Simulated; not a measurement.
# P4In4, a composed functional: a self-consistent calculation at fixed positions

Program: an electronic-structure code (development build), plane waves with its own PAW datasets. The cell is a known structure type with other elements put in, at an estimated volume. It was generated, and needn't be a real material.

## Input

Lengths are in Å, energies in eV and positions fractional. Keys for the starting density, mixing and convergence are left out.

```yaml
crystal:
  lattice:
    - [10.307451, 0.0, 0.0]
    - [0.0, 3.844249, 0.0]
    - [0.210639, 0.0, 4.306775]
  atoms:
    - { symbol: P, position: [0.16, 0.5, 0.482] }
    - { symbol: P, position: [0.84, 0.5, 0.518] }
    - { symbol: P, position: [0.34, 0.0, 0.018] }
    - { symbol: P, position: [0.66, 0.0, 0.982] }
    - { symbol: In, position: [0.384, 0.5, 0.621] }
    - { symbol: In, position: [0.616, 0.5, 0.379] }
    - { symbol: In, position: [0.116, 0.0, 0.879] }
    - { symbol: In, position: [0.884, 0.0, 0.121] }
kpoints:
  mp_grid: { grid: [2, 5, 4], shift: [0.5, 0.5, 0.5] }
magnetization:
  spin_polarized: false
scf:
  occupations: { method: fermi_dirac }
  lower_state_search: "off"
hamiltonian:
  pseudopotentials: { kind: paw }
  xc: { exchange: { pbe: 0.29, slater: 0.71 }, correlation: pbesol }
basis:
  ecutwfc: 420
```

## Result

- Free energy: -24772.6745 eV per cell, -3096.5843 eV per atom (its zero depends on the PAW datasets)
- Energy extrapolated to zero smearing: -24772.5776 eV per cell
- Valence electrons: 72
- k-points at the start of the run: 12
- Spin: not polarised

Electrons near each atom are the smooth valence density's integral over a sphere (radii in Å: P 1.39, In 1.40). The spheres may overlap, only waves up to 11 Å⁻¹ are summed, and the values aren't ionic charges.

| Atom | Electrons |
|---|---|
| P 1 | 4.36 |
| P 2 | 4.36 |
| P 3 | 4.36 |
| P 4 | 4.36 |
| In 5 | 11.70 |
| In 6 | 11.70 |
| In 7 | 11.70 |
| In 8 | 11.70 |

Long-wave Fourier components of the smooth valence density, as its integral over the cell times exp(-iG·r), in electrons:

| h k l | d, Å | Re | Im |
|---|---|---|---|
| 2 0 0 | 5.148 | -1.24 | 0.00 |
| 1 0 1 | 4.044 | 30.3 | 0.00 |
| 1 0 -1 | 3.906 | -1.77 | 0.00 |
| 1 1 0 | 3.601 | 20.7 | 0.00 |
| 1 -1 0 | 3.601 | 20.7 | 0.00 |
| 0 1 1 | 2.868 | 27.2 | 0.00 |
| 0 1 -1 | 2.868 | 27.2 | 0.00 |
| 3 0 1 | 2.750 | 9.49 | 0.00 |
| 3 0 -1 | 2.622 | -20.9 | 0.00 |
| 4 0 0 | 2.574 | -27.8 | 0.00 |
| 3 1 0 | 2.560 | -10.4 | 0.00 |
| 3 -1 0 | 2.560 | -10.4 | 0.00 |
| 2 1 1 | 2.541 | 18.1 | 0.00 |
| 2 -1 1 | 2.541 | 18.1 | 0.00 |

This state isn't known to be the ground state.
